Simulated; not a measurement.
# Pr3Tl, PBEsol: a self-consistent calculation at fixed positions

Program: an electronic-structure code (development build), plane waves with its own PAW datasets. The cell is a known structure type with other elements put in, at an estimated volume. It was generated, and needn't be a real material.

## Input

Lengths are in Å, energies in eV and positions fractional. Keys for the starting density, mixing and convergence are left out.

```yaml
crystal:
  lattice:
    - [4.822439, 0.0, 0.0]
    - [0.0, 4.822439, 0.0]
    - [0.0, 0.0, 4.822439]
  atoms:
    - { symbol: Pr, position: [0.0, 0.5, 0.5] }
    - { symbol: Pr, position: [0.5, 0.0, 0.5] }
    - { symbol: Pr, position: [0.5, 0.5, 0.0] }
    - { symbol: Tl, position: [0.0, 0.0, 0.0] }
kpoints:
  mp_grid: { grid: [4, 4, 4], shift: [0.0, 0.0, 0.0] }
magnetization:
  spin_polarized: false
scf:
  occupations: { method: fermi_dirac }
  lower_state_search: "off"
hamiltonian:
  pseudopotentials: { kind: paw }
  xc: pbesol
basis:
  ecutwfc: 420
```

## Result

- Free energy: -31820.0156 eV per cell, -7955.0039 eV per atom (its zero depends on the PAW datasets)
- Energy extrapolated to zero smearing: -31819.4778 eV per cell
- Valence electrons: 52
- k-points at the start of the run: 10
- Spin: not polarised

Electrons near each atom are the smooth valence density's integral over a sphere (radii in Å: Pr 1.40, Tl 1.40). The spheres may overlap, only waves up to 11 Å⁻¹ are summed, and the values aren't ionic charges.

| Atom | Electrons |
|---|---|
| Pr 1 | 10.55 |
| Pr 2 | 10.55 |
| Pr 3 | 10.55 |
| Tl 4 | 11.44 |

Long-wave Fourier components of the smooth valence density, as its integral over the cell times exp(-iG·r), in electrons:

| h k l | d, Å | Re | Im |
|---|---|---|---|
| 0 0 1 | 4.822 | 0.93 | 0.00 |
| 0 1 0 | 4.822 | 0.93 | 0.00 |
| 1 0 0 | 4.822 | 0.93 | 0.00 |
| 0 1 1 | 3.410 | 1.33 | 0.00 |
| 0 1 -1 | 3.410 | 1.33 | 0.00 |
| 1 0 1 | 3.410 | 1.33 | 0.00 |
| 1 0 -1 | 3.410 | 1.33 | 0.00 |
| 1 1 0 | 3.410 | 1.33 | 0.00 |
| 1 -1 0 | 3.410 | 1.33 | 0.00 |
| 1 1 1 | 2.784 | 21.2 | 0.00 |
| 1 1 -1 | 2.784 | 21.2 | 0.00 |
| 1 -1 1 | 2.784 | 21.2 | 0.00 |
| 1 -1 -1 | 2.784 | 21.2 | 0.00 |
| 0 0 2 | 2.411 | 16.6 | 0.00 |

This state isn't known to be the ground state.
